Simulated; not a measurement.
# Cu2Sb2S4, r2SCAN: a self-consistent calculation at fixed positions

Program: an electronic-structure code (development build), plane waves with its own PAW datasets. The cell is a known structure type with other elements put in, at an estimated volume. It was generated, and needn't be a real material.

## Input

Lengths are in Å, energies in eV and positions fractional. Keys for the starting density, mixing and convergence are left out.

```yaml
crystal:
  lattice:
    - [0.0, 5.70053632, 0.0]
    - [5.70053632, 0.0, 0.0]
    - [2.85026816, 2.85026816, -5.68410508]
  atoms:
    - { symbol: Cu, position: [0.0, 0.0, 0.0] }
    - { symbol: Cu, position: [0.75, 0.25, 0.5] }
    - { symbol: Sb, position: [0.5, 0.5, 0.0] }
    - { symbol: Sb, position: [0.25, 0.75, 0.5] }
    - { symbol: S, position: [0.375, 0.367, 0.75] }
    - { symbol: S, position: [0.633, 0.125, 0.25] }
    - { symbol: S, position: [0.875, 0.883, 0.75] }
    - { symbol: S, position: [0.117, 0.625, 0.25] }
kpoints:
  mp_grid: { grid: [4, 4, 3], shift: [0.5, 0.5, 0.0] }
magnetization:
  spin_polarized: false
scf:
  occupations: { method: fermi_dirac, width: 0.0337 }
  lower_state_search: "off"
hamiltonian:
  pseudopotentials: { kind: paw }
  xc: r2scan
basis:
  ecutwfc: 500
```

## Result

- Free energy: -29883.4351 eV per cell, -3735.4294 eV per atom (its zero depends on the PAW datasets)
- Energy extrapolated to zero smearing: -29883.4347 eV per cell
- Valence electrons: 92
- k-points at the start of the run: 16
- Spin: not polarised

Electrons near each atom are the smooth valence density's integral over a sphere (radii in Å: Cu 1.40, Sb 1.40, S 1.32). The spheres may overlap, only waves up to 11 Å⁻¹ are summed, and the values aren't ionic charges.

| Atom | Electrons |
|---|---|
| Cu 1 | 18.38 |
| Cu 2 | 18.38 |
| Sb 3 | 13.10 |
| Sb 4 | 13.10 |
| S 5 | 5.44 |
| S 6 | 5.44 |
| S 7 | 5.44 |
| S 8 | 5.44 |

Long-wave Fourier components of the smooth valence density, as the integral over the cell of the density times exp(-iG·r), in electrons:

| h k l | d, Å | Re | Im |
|---|---|---|---|
| 0 1 0 | 5.096 | 5.50 | -5.50 |
| 0 1 1 | 5.096 | 5.50 | 5.50 |
| 1 0 0 | 5.096 | 5.50 | 5.50 |
| 1 0 1 | 5.096 | 5.50 | -5.50 |
| 1 1 0 | 3.288 | 49.2 | 12.2 |
| 1 1 2 | 3.288 | 49.2 | -12.2 |
| 1 -1 1 | 3.288 | 49.2 | 12.2 |
| 1 -1 -1 | 3.288 | 49.2 | -12.2 |
| 0 1 2 | 3.156 | 5.56 | -5.56 |
| 0 1 -1 | 3.156 | 5.56 | 5.56 |
| 1 0 2 | 3.156 | 5.56 | 5.56 |
| 1 0 -1 | 3.156 | 5.56 | -5.56 |
| 0 2 1 | 2.850 | 35.9 | 0.00 |
| 2 0 1 | 2.850 | 35.9 | 0.00 |

This state isn't known to be the ground state.
